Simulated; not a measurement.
# Zn4Tl2O8, r2SCAN: a self-consistent calculation at fixed positions

Program: an electronic-structure code (development build), plane waves with its own PAW datasets. The cell is a known structure type with other elements put in, then strained and with its atoms displaced. It was generated, and needn't be a real material.

## Input

Lengths are in Å, energies in eV and positions fractional. Keys for the starting density, mixing and convergence are left out.

```yaml
crystal:
  lattice:
    - [-0.010667, 4.384431, 4.411073]
    - [4.594415, -0.058114, 4.45852]
    - [4.445295, 4.282757, 0.091006]
  atoms:
    - { symbol: Zn, position: [0.500107, 0.49359, 0.497859] }
    - { symbol: Zn, position: [0.994232, 0.509488, 0.504208] }
    - { symbol: Zn, position: [0.510751, 0.493222, 0.003208] }
    - { symbol: Zn, position: [0.501327, 0.000198, 0.497536] }
    - { symbol: Tl, position: [0.882289, 0.870305, 0.885521] }
    - { symbol: Tl, position: [0.111923, 0.114834, 0.1343] }
    - { symbol: O, position: [0.246012, 0.2421, 0.228747] }
    - { symbol: O, position: [0.244721, 0.759017, 0.744308] }
    - { symbol: O, position: [0.23379, 0.265107, 0.7451] }
    - { symbol: O, position: [0.782032, 0.245945, 0.724674] }
    - { symbol: O, position: [0.765255, 0.230558, 0.240958] }
    - { symbol: O, position: [0.746335, 0.775603, 0.7278] }
    - { symbol: O, position: [0.254246, 0.750559, 0.252819] }
    - { symbol: O, position: [0.739774, 0.742902, 0.260669] }
kpoints:
  mp_grid: { grid: [4, 4, 4], shift: [0.5, 0.0, 0.5] }
magnetization:
  spin_polarized: false
scf:
  occupations: { method: fermi_dirac, width: 0.0232 }
  lower_state_search: "off"
hamiltonian:
  pseudopotentials: { kind: paw }
  xc: r2scan
basis:
  ecutwfc: 500
```

## Result

- Free energy: -40754.6198 eV per cell, -2911.0443 eV per atom (its zero depends on the PAW datasets)
- Energy extrapolated to zero smearing: -40754.6089 eV per cell
- Valence electrons: 122
- k-points at the start of the run: 32
- Spin: not polarised

Electrons near each atom are the smooth valence density's integral over a sphere (radii in Å: Zn 1.40, Tl 1.40, O 0.95). The spheres may overlap, only waves up to 11 Å⁻¹ are summed, and the values aren't ionic charges.

| Atom | Electrons |
|---|---|
| Zn 1 | 11.15 |
| Zn 2 | 11.25 |
| Zn 3 | 11.03 |
| Zn 4 | 11.19 |
| Tl 5 | 12.31 |
| Tl 6 | 12.71 |
| O 7 | 5.71 |
| O 8 | 5.72 |
| O 9 | 5.69 |
| O 10 | 5.67 |
| O 11 | 5.81 |
| O 12 | 5.68 |
| O 13 | 5.71 |
| O 14 | 5.74 |

Long-wave Fourier components of the smooth valence density, as its integral over the cell times exp(-iG·r), in electrons:

| h k l | d, Å | Re | Im |
|---|---|---|---|
| 0 1 0 | 5.203 | -4.54 | 0.44 |
| 1 0 0 | 5.133 | -3.60 | 1.32 |
| 1 1 1 | 5.116 | 6.67 | -1.56 |
| 0 0 1 | 4.978 | -7.82 | -1.09 |
| 0 1 1 | 4.521 | 0.41 | -1.97 |
| 1 1 0 | 4.388 | 1.48 | -0.78 |
| 1 0 1 | 4.360 | 1.35 | 0.52 |
| 1 2 1 | 3.199 | -14.4 | 0.46 |
| 1 -1 0 | 3.197 | 14.5 | 1.03 |
| 2 1 1 | 3.110 | -13.8 | 2.58 |
| 1 0 -1 | 3.100 | 13.7 | -2.23 |
| 1 1 2 | 3.083 | -14.1 | 2.51 |
| 0 1 -1 | 3.076 | 13.8 | -0.15 |
| 0 2 1 | 2.759 | -27.6 | 0.50 |

This state isn't known to be the ground state.
